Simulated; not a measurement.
# P2Ir2Ba, a composed functional: a self-consistent calculation at fixed positions

Program: an electronic-structure code (development build), plane waves with its own PAW datasets. The cell is strained, with displaced atoms. It was generated, and needn't be a real material.

## Input

Lengths are in Å, energies in eV and positions fractional. Keys for the starting density, mixing and convergence are left out.

```yaml
crystal:
  lattice:
    - [0.054378, 3.942221, -0.037807]
    - [3.859956, 0.054378, 0.035757]
    - [1.900207, 2.058526, -5.960951]
  atoms:
    - { symbol: P, position: [0.337559, 0.354055, 0.295981] }
    - { symbol: P, position: [0.635151, 0.65168, 0.704077] }
    - { symbol: Ir, position: [0.719565, 0.269514, 0.506956] }
    - { symbol: Ir, position: [0.238824, 0.76182, 0.498731] }
    - { symbol: Ba, position: [0.011787, 0.008656, 0.991691] }
kpoints:
  mp_grid: { grid: [5, 5, 3], shift: [0.5, 0.0, 0.5] }
magnetization:
  spin_polarized: false
scf:
  occupations: { method: fermi_dirac }
  lower_state_search: "off"
hamiltonian:
  pseudopotentials: { kind: paw }
  xc:
    exchange: { pbe: { weight: 1.0, kappa: 0.679, mu: 0.1193 } }
    correlation: lyp
basis:
  ecutwfc: 420
```

## Result

- Free energy: -30842.1884 eV per cell, -6168.4377 eV per atom (its zero depends on the PAW datasets)
- Energy extrapolated to zero smearing: -30842.1495 eV per cell
- Valence electrons: 54
- k-points at the start of the run: 38
- Spin: not polarised

Electrons near each atom are the smooth valence density's integral over a sphere (radii in Å: P 1.39, Ir 1.40, Ba 1.40). The spheres may overlap, only waves up to 11 Å⁻¹ are summed, and the values aren't ionic charges.

| Atom | Electrons |
|---|---|
| P 1 | 5.40 |
| P 2 | 5.54 |
| Ir 3 | 16.58 |
| Ir 4 | 16.56 |
| Ba 5 | 7.46 |

Long-wave Fourier components of the smooth valence density, as its integral over the cell times exp(-iG·r), in electrons:

| h k l | d, Å | Re | Im |
|---|---|---|---|
| 0 0 1 | 5.958 | -24.2 | 0.92 |
| 1 0 1 | 3.764 | 2.50 | -0.30 |
| 1 0 0 | 3.719 | 0.24 | -0.82 |
| 0 1 0 | 3.692 | 1.08 | -0.14 |
| 0 1 1 | 3.650 | 2.77 | -0.09 |
| 0 0 2 | 2.979 | 19.9 | -0.36 |
| 1 0 2 | 2.826 | 5.72 | 0.32 |
| 1 1 1 | 2.796 | -12.5 | -0.27 |
| 0 1 -1 | 2.795 | 5.69 | -0.35 |
| 1 0 -1 | 2.770 | 7.15 | 0.11 |
| 0 1 2 | 2.741 | 4.04 | 0.28 |
| 1 -1 0 | 2.719 | -11.8 | -3.85 |
| 1 1 2 | 2.532 | 18.3 | -0.17 |
| 1 1 0 | 2.531 | 18.2 | 0.18 |

This state isn't known to be the ground state.
